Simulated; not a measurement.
# Si6Ir2, PBE: a self-consistent calculation at fixed positions

Program: an electronic-structure code (development build), plane waves with its own PAW datasets. The cell is strained, with displaced atoms. It was generated, and needn't be a real material.

## Input

Lengths are in Å, energies in eV and positions fractional. Keys for the starting density, mixing and convergence are left out.

```yaml
crystal:
  lattice:
    - [4.41884, 0.00739, 0.005504]
    - [-2.20302, 3.818765, -0.013836]
    - [0.008377, -0.019478, 6.711487]
  atoms:
    - { symbol: Si, position: [0.854289, 0.224474, 0.077366] }
    - { symbol: Si, position: [0.629851, 0.837346, 0.575619] }
    - { symbol: Si, position: [0.82623, 0.641301, 0.095315] }
    - { symbol: Si, position: [0.185073, 0.795767, 0.582046] }
    - { symbol: Si, position: [0.365723, 0.178515, 0.089001] }
    - { symbol: Si, position: [0.217599, 0.367709, 0.590279] }
    - { symbol: Ir, position: [0.358393, 0.676771, 0.260619] }
    - { symbol: Ir, position: [0.729716, 0.381196, 0.748012] }
kpoints:
  mp_grid: { grid: [5, 5, 3], shift: [0.5, 0.5, 0.0] }
magnetization:
  spin_polarized: false
scf:
  occupations: { method: fermi_dirac }
  lower_state_search: "off"
hamiltonian:
  pseudopotentials: { kind: paw }
  xc: pbe
basis:
  ecutwfc: 420
```

## Result

- Free energy: -27677.8575 eV per cell, -3459.7322 eV per atom (its zero depends on the PAW datasets)
- Energy extrapolated to zero smearing: -27677.8059 eV per cell
- Valence electrons: 58
- k-points at the start of the run: 38
- Spin: not polarised

Electrons near each atom are the smooth valence density's integral over a sphere (radii in Å: Si 1.40, Ir 1.40). The spheres may overlap, only waves up to 11 Å⁻¹ are summed, and the values aren't ionic charges.

| Atom | Electrons |
|---|---|
| Si 1 | 4.55 |
| Si 2 | 4.73 |
| Si 3 | 4.59 |
| Si 4 | 4.88 |
| Si 5 | 4.38 |
| Si 6 | 4.61 |
| Ir 7 | 16.51 |
| Ir 8 | 16.47 |

Long-wave Fourier components of the smooth valence density, as the integral over the cell of the density times exp(-iG·r), in electrons:

| h k l | d, Å | Re | Im |
|---|---|---|---|
| 0 0 1 | 6.711 | -1.35 | -0.18 |
| 1 0 0 | 3.831 | -8.67 | 2.18 |
| 0 1 0 | 3.822 | -14.2 | 2.62 |
| 1 -1 0 | 3.820 | -11.9 | 1.21 |
| 0 0 2 | 3.356 | -17.6 | -6.37 |
| 0 1 -1 | 3.330 | -15.5 | -0.38 |
| 1 0 -1 | 3.328 | 18.8 | -2.14 |
| 1 -1 1 | 3.327 | 17.4 | -5.23 |
| 1 0 1 | 3.326 | -16.4 | 8.30 |
| 0 1 1 | 3.313 | 15.8 | -6.53 |
| 1 -1 -1 | 3.313 | -16.5 | -1.43 |
| 0 1 -2 | 2.529 | 10.8 | -1.65 |
| 1 -1 2 | 2.527 | 6.78 | -0.80 |
| 1 0 -2 | 2.525 | 5.22 | -1.22 |

This state isn't known to be the ground state.
